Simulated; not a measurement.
# LaCoO3, a composed functional: a self-consistent calculation at fixed positions

Program: an electronic-structure code (development build), plane waves with its own PAW datasets. The cell matches entry 4124852 of the Crystallography Open Database, at 0.990 times its volume per atom.

## Input

Lengths are in Å, energies in eV and positions fractional. Keys for the starting density, mixing and convergence are left out.

```yaml
crystal:
  lattice:
    - [3.806569, 0.0, 0.0]
    - [0.0, 3.806569, 0.0]
    - [0.0, 0.0, 3.806569]
  atoms:
    - { symbol: La, position: [0.0, 0.0, 0.0] }
    - { symbol: Co, position: [0.5, 0.5, 0.5], spin: 3.0 }
    - { symbol: O, position: [0.5, 0.5, 0.0] }
    - { symbol: O, position: [0.0, 0.5, 0.5] }
    - { symbol: O, position: [0.5, 0.0, 0.5] }
kpoints:
  mp_grid: { grid: [3, 3, 3], shift: [0, 0, 0] }
magnetization:
  spin_polarized: true
scf:
  occupations: { method: gaussian, width: 0.0126 }
hamiltonian:
  pseudopotentials: { kind: paw }
  xc:
    exchange: pbe
    correlation: pbe
    exx: [{ coeff: 0.274, omega: 0.479 }, { coeff: 0.055 }]
basis:
  ecutwfc: 420
```

## Result

The hybrid ran on the mesh above. Its free energy and density were then corrected to a 5×5×5 mesh, by adding the change that a PBE run showed between the two meshes.

- Free energy: -13084.6529 eV per cell, -2616.9306 eV per atom (its zero depends on the PAW datasets)
- Valence electrons: 46
- Spin: collinear
- Total spin moment of the cell: about 2.1 μB

Electrons near each atom are the smooth valence density's integral over a sphere (radii in Å: La 1.40, Co 1.39, O 0.95). The spheres may overlap, only waves up to 11 Å⁻¹ are summed, and the values aren't ionic charges. The spin moments are the program's own, from other spheres that don't overlap.

| Atom | Electrons | Spin moment, μB |
|---|---|---|
| La 1 | 8.10 | 0.00 |
| Co 2 | 17.90 | 1.93 |
| O 3 | 5.76 | -0.05 |
| O 4 | 5.76 | -0.05 |
| O 5 | 5.76 | -0.05 |

Long-wave Fourier components of the smooth valence density, as its integral over the cell times exp(-iG·r), in electrons:

| h k l | d, Å | Re | Im |
|---|---|---|---|
| 0 0 1 | 3.807 | -13.2 | 0.00 |
| 0 1 0 | 3.807 | -13.2 | 0.00 |
| 1 0 0 | 3.807 | -13.2 | 0.00 |
| 0 1 1 | 2.692 | 10.7 | 0.00 |
| 0 1 -1 | 2.692 | 10.8 | 0.00 |
| 1 0 1 | 2.692 | 10.8 | 0.00 |
| 1 0 -1 | 2.692 | 10.7 | 0.00 |
| 1 1 0 | 2.692 | 10.7 | 0.00 |
| 1 -1 0 | 2.692 | 10.8 | 0.00 |
| 1 1 1 | 2.198 | 2.02 | 0.00 |
| 1 1 -1 | 2.198 | 2.02 | 0.00 |
| 1 -1 1 | 2.198 | 1.97 | 0.00 |
| 1 -1 -1 | 2.198 | 2.02 | 0.00 |
| 0 0 2 | 1.903 | 18.7 | 0.00 |

This state isn't known to be the ground state.
